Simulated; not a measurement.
# HoCo3B2, PBE: a self-consistent calculation at fixed positions

Program: an electronic-structure code (development build), plane waves with its own PAW datasets. The cell matches entry 1510619 of the Crystallography Open Database, at 1.014 times its volume per atom.

## Input

Lengths are in Å, energies in eV and positions fractional. Keys for the starting density, mixing and convergence are left out.

```yaml
crystal:
  lattice:
    - [5.0404952, 0.0, 0.0]
    - [-2.5202476, 4.36520143, 0.0]
    - [0.0, 0.0, 3.03655181]
  atoms:
    - { symbol: Ho, position: [0.0, 0.0, 0.0], spin: 4.0 }
    - { symbol: Co, position: [0.5, 0.0, 0.5], spin: -3.0 }
    - { symbol: Co, position: [0.5, 0.5, 0.5], spin: 3.0 }
    - { symbol: Co, position: [0.0, 0.5, 0.5], spin: -3.0 }
    - { symbol: B, position: [0.3333, 0.6667, 0.0] }
    - { symbol: B, position: [0.6666, 0.3333, 0.0] }
kpoints:
  mp_grid: { grid: [4, 4, 6], shift: [0.0, 0.0, 0.5] }
magnetization:
  spin_polarized: true
scf:
  occupations: { method: fermi_dirac, width: 0.011 }
hamiltonian:
  pseudopotentials: { kind: paw }
  xc: pbe
basis:
  ecutwfc: 420
```

## Result

- Free energy: -27012.2322 eV per cell, -4502.0387 eV per atom (its zero depends on the PAW datasets)
- Energy extrapolated to zero smearing: -27012.2315 eV per cell
- Valence electrons: 78
- k-points at the start of the run: 48 (the crystal's symmetry wasn't imposed)
- Spin: collinear
- Total spin moment of the cell: about 4.0 μB

Electrons near each atom are the smooth valence density's integral over a sphere (radii in Å: Ho 1.40, Co 1.39, B 1.15). The spheres may overlap, only waves up to 11 Å⁻¹ are summed, and the values aren't ionic charges. The spin moments are the program's own, from other spheres that don't overlap.

| Atom | Electrons | Spin moment, μB |
|---|---|---|
| Ho 1 | 18.91 | 3.79 |
| Co 2 | 17.29 | -0.13 |
| Co 3 | 17.29 | 0.17 |
| Co 4 | 17.29 | 0.17 |
| B 5 | 2.94 | -0.01 |
| B 6 | 2.94 | -0.01 |

Long-wave Fourier components of the smooth valence density, as its integral over the cell times exp(-iG·r), in electrons:

| h k l | d, Å | Re | Im |
|---|---|---|---|
| 0 1 0 | 4.365 | -0.11 | 0.00 |
| 1 0 0 | 4.365 | -0.11 | 0.00 |
| 1 -1 0 | 4.365 | -0.11 | 0.00 |
| 0 0 1 | 3.037 | -21.7 | 0.00 |
| 1 1 0 | 2.520 | 2.21 | 0.00 |
| 1 -2 0 | 2.520 | 2.21 | 0.00 |
| 2 -1 0 | 2.520 | 2.22 | 0.00 |
| 0 1 1 | 2.493 | 22.0 | 0.00 |
| 0 1 -1 | 2.493 | 22.0 | 0.00 |
| 1 0 1 | 2.493 | 22.0 | 0.00 |
| 1 0 -1 | 2.493 | 22.0 | 0.00 |
| 1 -1 1 | 2.493 | 22.0 | 0.00 |
| 1 -1 -1 | 2.493 | 22.0 | 0.00 |
| 0 2 0 | 2.183 | 40.2 | 0.00 |

This state isn't known to be the ground state. An open f shell has many self-consistent states, and a run often ends in a higher one.
